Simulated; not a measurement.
# W4Hf2, a composed functional: a self-consistent calculation at fixed positions

Program: an electronic-structure code (development build), plane waves with its own PAW datasets. The cell is strained, with displaced atoms. It was generated, and needn't be a real material.

## Input

Lengths are in Å, energies in eV and positions fractional. Keys for the starting density, mixing and convergence are left out.

```yaml
crystal:
  lattice:
    - [-0.001493, 3.798041, 3.776704]
    - [3.80762, 0.011293, 3.763919]
    - [3.811434, 3.789069, 0.007479]
  atoms:
    - { symbol: W, position: [0.649648, 0.628007, 0.636987] }
    - { symbol: W, position: [0.124811, 0.588259, 0.633153] }
    - { symbol: W, position: [0.682534, 0.616482, 0.108758] }
    - { symbol: W, position: [0.60849, 0.131134, 0.615782] }
    - { symbol: Hf, position: [0.960029, 0.034165, 0.003254] }
    - { symbol: Hf, position: [0.269674, 0.268544, 0.255218] }
kpoints:
  mp_grid: { grid: [4, 4, 4], shift: [0.0, 0.5, 0.5] }
magnetization:
  spin_polarized: false
scf:
  occupations: { method: fermi_dirac }
  lower_state_search: "off"
hamiltonian:
  pseudopotentials: { kind: paw }
  xc: { exchange: r2scan, correlation: pbesol }
basis:
  ecutwfc: 500
```

## Result

- Free energy: -73127.5832 eV per cell, -12187.9305 eV per atom (its zero depends on the PAW datasets)
- Energy extrapolated to zero smearing: -73127.5340 eV per cell
- Valence electrons: 108
- k-points at the start of the run: 32
- Spin: not polarised

Electrons near each atom are the smooth valence density's integral over a sphere (radii in Å: W 1.40, Hf 1.40). The spheres may overlap, only waves up to 11 Å⁻¹ are summed, and the values aren't ionic charges.

| Atom | Electrons |
|---|---|
| W 1 | 12.84 |
| W 2 | 12.88 |
| W 3 | 12.77 |
| W 4 | 12.77 |
| Hf 5 | 24.00 |
| Hf 6 | 23.95 |

Long-wave Fourier components of the smooth valence density, as its integral over the cell times exp(-iG·r), in electrons:

| h k l | d, Å | Re | Im |
|---|---|---|---|
| 1 0 0 | 4.383 | 6.97 | 1.09 |
| 1 1 1 | 4.381 | 15.0 | 3.83 |
| 0 0 1 | 4.369 | 7.22 | -5.88 |
| 0 1 0 | 4.363 | 1.76 | -13.5 |
| 0 1 1 | 3.810 | -1.16 | -1.63 |
| 1 0 1 | 3.788 | 1.95 | 7.70 |
| 1 1 0 | 3.767 | -6.62 | 5.76 |
| 1 1 2 | 2.687 | 31.6 | -0.20 |
| 1 -1 0 | 2.686 | 30.0 | 4.15 |
| 1 0 -1 | 2.681 | 32.1 | 5.13 |
| 2 1 1 | 2.678 | 29.6 | -2.55 |
| 1 2 1 | 2.677 | 30.1 | -6.41 |
| 0 1 -1 | 2.664 | 31.3 | -1.31 |
| 1 -1 -1 | 2.296 | 20.4 | 25.2 |

This state isn't known to be the ground state.
